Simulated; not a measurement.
# Si8Li4Ca4, r2SCAN: a self-consistent calculation at fixed positions

Program: an electronic-structure code (development build), plane waves with its own PAW datasets. The cell matches entry 7222878 of the Crystallography Open Database, at 1.013 times its volume per atom.

## Input

Lengths are in Å, energies in eV and positions fractional. Keys for the starting density, mixing and convergence are left out.

```yaml
crystal:
  lattice:
    - [8.013284, 0.0, 0.0]
    - [0.0, 3.81585, 0.0]
    - [0.0, 0.0, 10.734588]
  atoms:
    - { symbol: Si, position: [0.23, 0.25, 0.431] }
    - { symbol: Si, position: [0.27, 0.75, 0.931] }
    - { symbol: Si, position: [0.73, 0.25, 0.069] }
    - { symbol: Si, position: [0.77, 0.75, 0.569] }
    - { symbol: Li, position: [0.998, 0.25, 0.613] }
    - { symbol: Li, position: [0.502, 0.75, 0.113] }
    - { symbol: Li, position: [0.498, 0.25, 0.887] }
    - { symbol: Li, position: [0.002, 0.75, 0.387] }
    - { symbol: Si, position: [0.664, 0.25, 0.674] }
    - { symbol: Si, position: [0.836, 0.75, 0.174] }
    - { symbol: Si, position: [0.164, 0.25, 0.826] }
    - { symbol: Si, position: [0.336, 0.75, 0.326] }
    - { symbol: Ca, position: [0.135, 0.25, 0.136] }
    - { symbol: Ca, position: [0.365, 0.75, 0.636] }
    - { symbol: Ca, position: [0.635, 0.25, 0.364] }
    - { symbol: Ca, position: [0.865, 0.75, 0.864] }
kpoints:
  mp_grid: { grid: [3, 5, 2], shift: [0.5, 0.0, 0.0] }
magnetization:
  spin_polarized: false
scf:
  occupations: { method: fermi_dirac }
  lower_state_search: "off"
hamiltonian:
  pseudopotentials: { kind: paw }
  xc: r2scan
basis:
  ecutwfc: 500
```

## Result

- Free energy: -13226.9858 eV per cell, -826.6866 eV per atom (its zero depends on the PAW datasets)
- Energy extrapolated to zero smearing: -13226.9083 eV per cell
- Valence electrons: 84
- k-points at the start of the run: 12
- Spin: not polarised

Electrons near each atom are the smooth valence density's integral over a sphere (radii in Å: Si 1.40, Li 1.40, Ca 1.40). The spheres may overlap, only waves up to 11 Å⁻¹ are summed, and the values aren't ionic charges.

| Atom | Electrons |
|---|---|
| Si 1 | 3.38 |
| Si 2 | 3.38 |
| Si 3 | 3.38 |
| Si 4 | 3.38 |
| Li 5 | 2.78 |
| Li 6 | 2.78 |
| Li 7 | 2.78 |
| Li 8 | 2.78 |
| Si 9 | 3.38 |
| Si 10 | 3.38 |
| Si 11 | 3.38 |
| Si 12 | 3.38 |
| Ca 13 | 8.41 |
| Ca 14 | 8.41 |
| Ca 15 | 8.41 |
| Ca 16 | 8.41 |

Long-wave Fourier components of the smooth valence density, as its integral over the cell times exp(-iG·r), in electrons:

| h k l | d, Å | Re | Im |
|---|---|---|---|
| 1 0 1 | 6.421 | 8.39 | 0.00 |
| 1 0 -1 | 6.421 | 8.39 | 0.00 |
| 0 0 2 | 5.367 | -2.12 | 0.00 |
| 1 0 2 | 4.459 | -8.13 | 0.00 |
| 1 0 -2 | 4.459 | 8.13 | 0.00 |
| 2 0 0 | 4.007 | -6.19 | 0.00 |
| 2 0 1 | 3.754 | -15.1 | 0.00 |
| 2 0 -1 | 3.754 | 15.1 | 0.00 |
| 0 1 1 | 3.595 | -10.4 | 0.00 |
| 0 1 -1 | 3.595 | 10.4 | 0.00 |
| 1 1 1 | 3.280 | -8.81 | 0.00 |
| 1 1 -1 | 3.280 | -8.81 | 0.00 |
| 1 -1 1 | 3.280 | 8.81 | 0.00 |
| 1 -1 -1 | 3.280 | 8.81 | 0.00 |

This state isn't known to be the ground state.
